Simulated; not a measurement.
# CuCd2P2O8, r2SCAN: a self-consistent calculation at fixed positions

Program: an electronic-structure code (development build), plane waves with its own PAW datasets. The cell is a slab in vacuum. It was generated, and needn't be a real material.

## Input

Lengths are in Å, energies in eV and positions fractional. Keys for the starting density, mixing and convergence are left out.

```yaml
crystal:
  lattice:
    - [5.564096, 0.0, 0.0]
    - [-0.671923, -7.929814, 0.0]
    - [0.0, 0.0, 11.338353]
  atoms:
    - { symbol: Cu, position: [0.015526, 0.021221, 0.033627] }
    - { symbol: Cd, position: [0.519092, 0.913829, 0.22332] }
    - { symbol: Cd, position: [0.874899, 0.454344, 0.157394] }
    - { symbol: P, position: [0.389826, 0.280898, 0.065717] }
    - { symbol: P, position: [0.979094, 0.085981, 0.305533] }
    - { symbol: O, position: [0.44319, 0.751579, 0.0774] }
    - { symbol: O, position: [0.904515, 0.611474, 0.312667] }
    - { symbol: O, position: [0.856833, 0.024656, 0.171046] }
    - { symbol: O, position: [0.470929, 0.359033, 0.18626] }
    - { symbol: O, position: [0.33068, 0.107435, 0.109271] }
    - { symbol: O, position: [0.039858, 0.252038, 0.26962] }
    - { symbol: O, position: [0.170118, 0.381286, 0.037454] }
    - { symbol: O, position: [0.876189, 0.644899, 0.022631] }
kpoints:
  mp_grid: { grid: [3, 3, 1], shift: [0.0, 0.5, 0.0] }
magnetization:
  spin_polarized: false
scf:
  occupations: { method: fermi_dirac, width: 0.014 }
  lower_state_search: "off"
hamiltonian:
  pseudopotentials: { kind: paw }
  xc: r2scan
basis:
  ecutwfc: 500
```

## Result

- Free energy: -29213.9017 eV per cell, -2247.2232 eV per atom (its zero depends on the PAW datasets)
- Energy extrapolated to zero smearing: -29213.8882 eV per cell
- Valence electrons: 117
- k-points at the start of the run: 5
- Spin: not polarised

Electrons near each atom are the smooth valence density's integral over a sphere (radii in Å: Cu 1.40, Cd 1.40, P 1.39, O 0.95). The spheres may overlap, only waves up to 11 Å⁻¹ are summed, and the values aren't ionic charges.

| Atom | Electrons |
|---|---|
| Cu 1 | 18.54 |
| Cd 2 | 18.66 |
| Cd 3 | 18.68 |
| P 4 | 8.44 |
| P 5 | 6.81 |
| O 6 | 5.29 |
| O 7 | 5.30 |
| O 8 | 5.82 |
| O 9 | 5.79 |
| O 10 | 5.95 |
| O 11 | 5.98 |
| O 12 | 5.78 |
| O 13 | 5.25 |

Long-wave Fourier components of the smooth valence density, as the integral over the cell of the density times exp(-iG·r), in electrons:

| h k l | d, Å | Re | Im |
|---|---|---|---|
| 0 0 1 | 11.338 | 58.1 | -75.8 |
| 0 1 0 | 7.930 | 12.5 | -8.58 |
| 0 1 1 | 6.498 | 1.42 | -12.0 |
| 0 1 -1 | 6.498 | 13.2 | 0.00 |
| 0 0 2 | 5.669 | -9.65 | -46.8 |
| 1 0 0 | 5.544 | 19.7 | 8.23 |
| 1 0 1 | 4.981 | 24.7 | -5.98 |
| 1 0 -1 | 4.981 | 2.61 | 1.17 |
| 1 -1 0 | 4.735 | 1.39 | 3.77 |
| 0 1 2 | 4.612 | -5.48 | -1.12 |
| 0 1 -2 | 4.612 | 10.0 | 1.96 |
| 1 1 0 | 4.374 | -18.7 | -24.0 |
| 1 -1 1 | 4.370 | 16.3 | 10.1 |
| 1 -1 -1 | 4.370 | 6.20 | -13.5 |

This state isn't known to be the ground state.
